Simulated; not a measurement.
# DyBrBi2O4, r2SCAN: a self-consistent calculation at fixed positions

Program: an electronic-structure code (development build), plane waves with its own PAW datasets. The cell is strained, with displaced atoms. It was generated, and needn't be a real material. It carries a charge of -1 e.

## Input

Lengths are in Å, energies in eV and positions fractional. Keys for the starting density, mixing and convergence are left out.

```yaml
crystal:
  lattice:
    - [3.829116, -0.059876, -0.034513]
    - [-0.059876, 4.013476, -0.052024]
    - [-0.081497, -0.122847, 8.979605]
  atoms:
    - { symbol: Dy, position: [0.009998, 0.01807, 0.00318] }
    - { symbol: Br, position: [0.023639, 0.009735, 0.515519] }
    - { symbol: Bi, position: [0.514088, 0.547298, 0.706113] }
    - { symbol: Bi, position: [0.46457, 0.552436, 0.277831] }
    - { symbol: O, position: [0.517538, 0.969782, 0.862654] }
    - { symbol: O, position: [0.997701, 0.482022, 0.820435] }
    - { symbol: O, position: [0.493412, 0.037268, 0.165017] }
    - { symbol: O, position: [0.953666, 0.561668, 0.130816] }
kpoints:
  mp_grid: { grid: [5, 5, 2], shift: [0.0, 0.0, 0.5] }
magnetization:
  spin_polarized: false
scf:
  occupations: { method: fermi_dirac }
  lower_state_search: standard
hamiltonian:
  pseudopotentials: { kind: paw }
  xc: r2scan
total_charge: -1
basis:
  ecutwfc: 500
```

## Result

- Free energy: -40496.3470 eV per cell, -5062.0434 eV per atom (its zero depends on the PAW datasets)
- Energy extrapolated to zero smearing: -40496.1710 eV per cell
- Valence electrons: 82
- k-points at the start of the run: 25
- Spin: not polarised

Electrons near each atom are the smooth valence density's integral over a sphere (radii in Å: Dy 1.40, Br 1.40, Bi 1.40, O 0.95). The spheres may overlap, only waves up to 11 Å⁻¹ are summed, and the values aren't ionic charges.

| Atom | Electrons |
|---|---|
| Dy 1 | 18.01 |
| Br 2 | 6.20 |
| Bi 3 | 12.84 |
| Bi 4 | 12.78 |
| O 5 | 5.73 |
| O 6 | 5.73 |
| O 7 | 5.73 |
| O 8 | 5.72 |

Long-wave Fourier components of the smooth valence density, as the integral over the cell of the density times exp(-iG·r), in electrons:

| h k l | d, Å | Re | Im |
|---|---|---|---|
| 0 0 1 | 8.976 | 19.6 | 0.37 |
| 0 0 2 | 4.488 | -6.03 | -4.07 |
| 0 1 0 | 4.011 | 0.33 | 5.36 |
| 1 0 0 | 3.827 | -0.60 | -0.92 |
| 0 1 -1 | 3.699 | 14.4 | -0.25 |
| 0 1 1 | 3.626 | 15.4 | -2.94 |
| 1 0 -1 | 3.545 | 16.5 | -0.58 |
| 1 0 1 | 3.497 | 11.8 | 2.70 |
| 0 1 -2 | 3.032 | 28.8 | -6.95 |
| 0 0 3 | 2.992 | 3.18 | -0.12 |
| 0 1 2 | 2.951 | 29.1 | -3.64 |
| 1 0 -2 | 2.939 | 26.9 | 0.62 |
| 1 0 2 | 2.886 | 29.2 | -1.14 |
| 1 -1 0 | 2.813 | 12.0 | 3.56 |

This state isn't known to be the ground state. Spin polarisation was switched off, and a magnetic state may lie much lower.
